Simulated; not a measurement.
# SnCl4, BLYP: a self-consistent calculation at fixed positions

Program: an electronic-structure code (development build), plane waves with its own PAW datasets. The system is an isolated atom, molecule or cluster in a periodic box.

## Input

Lengths are in Å, energies in eV and positions fractional. Keys for the starting density, mixing and convergence are left out.

```yaml
crystal:
  lattice:
    - [14.346858, 0.0, 0.0]
    - [0.0, 13.996588, 0.0]
    - [0.0, 0.0, 13.926136]
  atoms:
    - { symbol: Sn, position: [0.494089171, 0.537029538, 0.536943944] }
    - { symbol: Cl, position: [0.479788836, 0.386351949, 0.573695159] }
    - { symbol: Cl, position: [0.623080617, 0.59100257, 0.611693509] }
    - { symbol: Cl, position: [0.376919383, 0.613648051, 0.602902835] }
    - { symbol: Cl, position: [0.50194713, 0.563554752, 0.388306491] }
kpoints:
  mp_grid: { grid: [1, 1, 1], shift: [0.0, 0.0, 0.0] }
magnetization:
  spin_polarized: false
scf:
  occupations: { method: fermi_dirac }
  lower_state_search: "off"
hamiltonian:
  pseudopotentials: { kind: paw }
  xc: blyp
basis:
  ecutwfc: 420
```

## Result

- Free energy: -10382.7645 eV per cell, -2076.5529 eV per atom (its zero depends on the PAW datasets)
- Energy extrapolated to zero smearing: -10382.7645 eV per cell
- Valence electrons: 42
- k-points at the start of the run: 1
- Spin: not polarised

Electrons near each atom are the smooth valence density's integral over a sphere (radii in Å: Sn 1.40, Cl 1.28). The spheres may overlap, only waves up to 11 Å⁻¹ are summed, and the values aren't ionic charges.

| Atom | Electrons |
|---|---|
| Sn 1 | 12.89 |
| Cl 2 | 6.29 |
| Cl 3 | 6.24 |
| Cl 4 | 6.28 |
| Cl 5 | 6.35 |

Long-wave Fourier components of the smooth valence density, as its integral over the cell times exp(-iG·r), in electrons:

| h k l | d, Å | Re | Im |
|---|---|---|---|
| 1 0 0 | 14.347 | -36.7 | -1.26 |
| 0 1 0 | 13.997 | -35.3 | 9.42 |
| 0 0 1 | 13.926 | -34.9 | 10.3 |
| 1 1 0 | 10.019 | 31.2 | -6.30 |
| 1 -1 0 | 10.019 | 31.1 | 7.54 |
| 1 0 1 | 9.993 | 31.2 | -6.28 |
| 1 0 -1 | 9.993 | 30.5 | 8.88 |
| 0 1 1 | 9.872 | 27.5 | -15.0 |
| 0 1 -1 | 9.872 | 31.5 | 0.65 |
| 1 1 1 | 8.133 | -25.8 | 10.3 |
| 1 1 -1 | 8.133 | -27.0 | -1.23 |
| 1 -1 1 | 8.133 | -26.9 | -0.28 |
| 1 -1 -1 | 8.133 | -25.5 | -11.8 |
| 2 0 0 | 7.173 | 24.7 | 2.29 |

This state isn't known to be the ground state.
